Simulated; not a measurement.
# ReCl4FN, PBE: a self-consistent calculation at fixed positions

Program: an electronic-structure code (development build), plane waves with its own PAW datasets. The cell is a crystal's, with a point defect. It was generated, and needn't be a real material.

## Input

Lengths are in Å, energies in eV and positions fractional. Keys for the starting density, mixing and convergence are left out.

```yaml
crystal:
  lattice:
    - [8.468085, -0.03844, 0.111691]
    - [-0.020715, 8.670724, 0.093662]
    - [0.042452, 0.039179, 4.268116]
  atoms:
    - { symbol: Re, position: [0.9956, 0.997737, 0.008154] }
    - { symbol: Cl, position: [0.072016, 0.269811, 0.069945] }
    - { symbol: Cl, position: [0.740494, 0.072628, 0.069053] }
    - { symbol: Cl, position: [0.261364, 0.934901, 0.062061] }
    - { symbol: F, position: [0.016056, 0.005167, 0.616279] }
    - { symbol: Cl, position: [0.932639, 0.742918, 0.053485] }
    - { symbol: "N", position: [0.51178, 0.505854, 0.196677] }
kpoints:
  mp_grid: { grid: [2, 2, 4], shift: [0.0, 0.0, 0.5] }
magnetization:
  spin_polarized: false
scf:
  occupations: { method: methfessel_paxton, width: 0.0544 }
  lower_state_search: "off"
hamiltonian:
  pseudopotentials: { kind: paw }
  xc: pbe
basis:
  ecutwfc: 420
```

## Result

- Free energy: -16370.7886 eV per cell, -2338.6841 eV per atom (its zero depends on the PAW datasets)
- Energy extrapolated to zero smearing: -16370.7845 eV per cell
- Valence electrons: 55
- k-points at the start of the run: 8
- Spin: not polarised

Electrons near each atom are the smooth valence density's integral over a sphere (radii in Å: Re 1.40, Cl 1.28, F 0.96, N 1.02). The spheres may overlap, only waves up to 11 Å⁻¹ are summed, and the values aren't ionic charges.

| Atom | Electrons |
|---|---|
| Re 1 | 14.27 |
| Cl 2 | 6.12 |
| Cl 3 | 6.20 |
| Cl 4 | 6.17 |
| F 5 | 6.87 |
| Cl 6 | 6.20 |
| N 7 | 4.00 |

Long-wave Fourier components of the smooth valence density, as its integral over the cell times exp(-iG·r), in electrons:

| h k l | d, Å | Re | Im |
|---|---|---|---|
| 0 1 0 | 8.669 | 26.1 | -0.13 |
| 1 0 0 | 8.466 | 26.2 | -0.18 |
| 1 -1 0 | 6.079 | 21.9 | -0.41 |
| 1 1 0 | 6.035 | 21.6 | -0.74 |
| 0 2 0 | 4.335 | 17.2 | 0.16 |
| 0 0 1 | 4.266 | 25.7 | -7.88 |
| 2 0 0 | 4.233 | 16.8 | -1.30 |
| 1 -2 0 | 3.870 | -4.02 | -1.11 |
| 0 1 1 | 3.859 | 11.0 | 4.34 |
| 1 2 0 | 3.847 | 10.8 | 0.55 |
| 1 0 1 | 3.846 | 12.2 | 4.75 |
| 2 -1 0 | 3.815 | 10.5 | -0.16 |
| 0 1 -1 | 3.798 | 11.5 | -3.56 |
| 2 1 0 | 3.793 | -4.06 | 0.78 |

This state isn't known to be the ground state.
